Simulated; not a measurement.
# Hf3TaO5F, r2SCAN: a self-consistent calculation at fixed positions

Program: an electronic-structure code (development build), plane waves with its own PAW datasets. The cell is a crystal's, with a point defect. It was generated, and needn't be a real material.

## Input

Lengths are in Å, energies in eV and positions fractional. Keys for the starting density, mixing and convergence are left out.

```yaml
crystal:
  lattice:
    - [0.025909, 3.704505, 3.9752]
    - [3.93727, 0.038167, 3.962942]
    - [3.95659, 3.711567, 0.018847]
  atoms:
    - { symbol: Hf, position: [0.496741, 0.517022, 0.510268] }
    - { symbol: Ta, position: [0.993145, 0.022918, 0.977706] }
    - { symbol: O, position: [0.750381, 0.232672, 0.263025] }
    - { symbol: O, position: [0.263987, 0.734941, 0.252903] }
    - { symbol: O, position: [0.241225, 0.756247, 0.757261] }
    - { symbol: F, position: [0.743807, 0.234786, 0.764585] }
    - { symbol: O, position: [0.241263, 0.249611, 0.765802] }
    - { symbol: O, position: [0.75522, 0.744322, 0.263553] }
    - { symbol: Hf, position: [0.22201, 0.249778, 0.26639] }
    - { symbol: Hf, position: [0.730326, 0.750873, 0.75279] }
kpoints:
  mp_grid: { grid: [4, 4, 4], shift: [0.5, 0.0, 0.5] }
magnetization:
  spin_polarized: false
scf:
  occupations: { method: gaussian, width: 0.029 }
  lower_state_search: "off"
hamiltonian:
  pseudopotentials: { kind: paw }
  xc: r2scan
basis:
  ecutwfc: 500
```

## Result

- Free energy: -60795.4098 eV per cell, -6079.5410 eV per atom (its zero depends on the PAW datasets)
- Energy extrapolated to zero smearing: -60795.4087 eV per cell
- Valence electrons: 128
- k-points at the start of the run: 32
- Spin: not polarised

Electrons near each atom are the smooth valence density's integral over a sphere (radii in Å: Hf 1.40, Ta 1.40, O 0.95, F 0.96). The spheres may overlap, only waves up to 11 Å⁻¹ are summed, and the values aren't ionic charges.

| Atom | Electrons |
|---|---|
| Hf 1 | 25.71 |
| Ta 2 | 12.99 |
| O 3 | 5.80 |
| O 4 | 5.93 |
| O 5 | 5.90 |
| F 6 | 7.14 |
| O 7 | 5.84 |
| O 8 | 5.84 |
| Hf 9 | 23.81 |
| Hf 10 | 23.81 |

Long-wave Fourier components of the smooth valence density, as its integral over the cell times exp(-iG·r), in electrons:

| h k l | d, Å | Re | Im |
|---|---|---|---|
| 1 1 1 | 4.484 | -11.0 | 4.53 |
| 0 0 1 | 4.455 | -13.5 | 3.71 |
| 1 0 0 | 4.443 | -10.9 | 1.11 |
| 0 1 0 | 4.423 | -11.1 | 0.00 |
| 1 1 0 | 3.959 | -0.21 | -7.45 |
| 0 1 1 | 3.934 | -0.71 | -1.03 |
| 1 0 1 | 3.689 | -2.38 | -3.24 |
| 1 2 1 | 2.793 | 47.4 | -0.90 |
| 1 0 -1 | 2.788 | 47.3 | 6.42 |
| 2 1 1 | 2.710 | 44.2 | 6.64 |
| 1 1 2 | 2.707 | 44.5 | -1.89 |
| 0 1 -1 | 2.688 | 44.6 | -1.96 |
| 1 -1 0 | 2.675 | 44.2 | 9.02 |
| 2 2 1 | 2.379 | -9.52 | 3.88 |

This state isn't known to be the ground state.
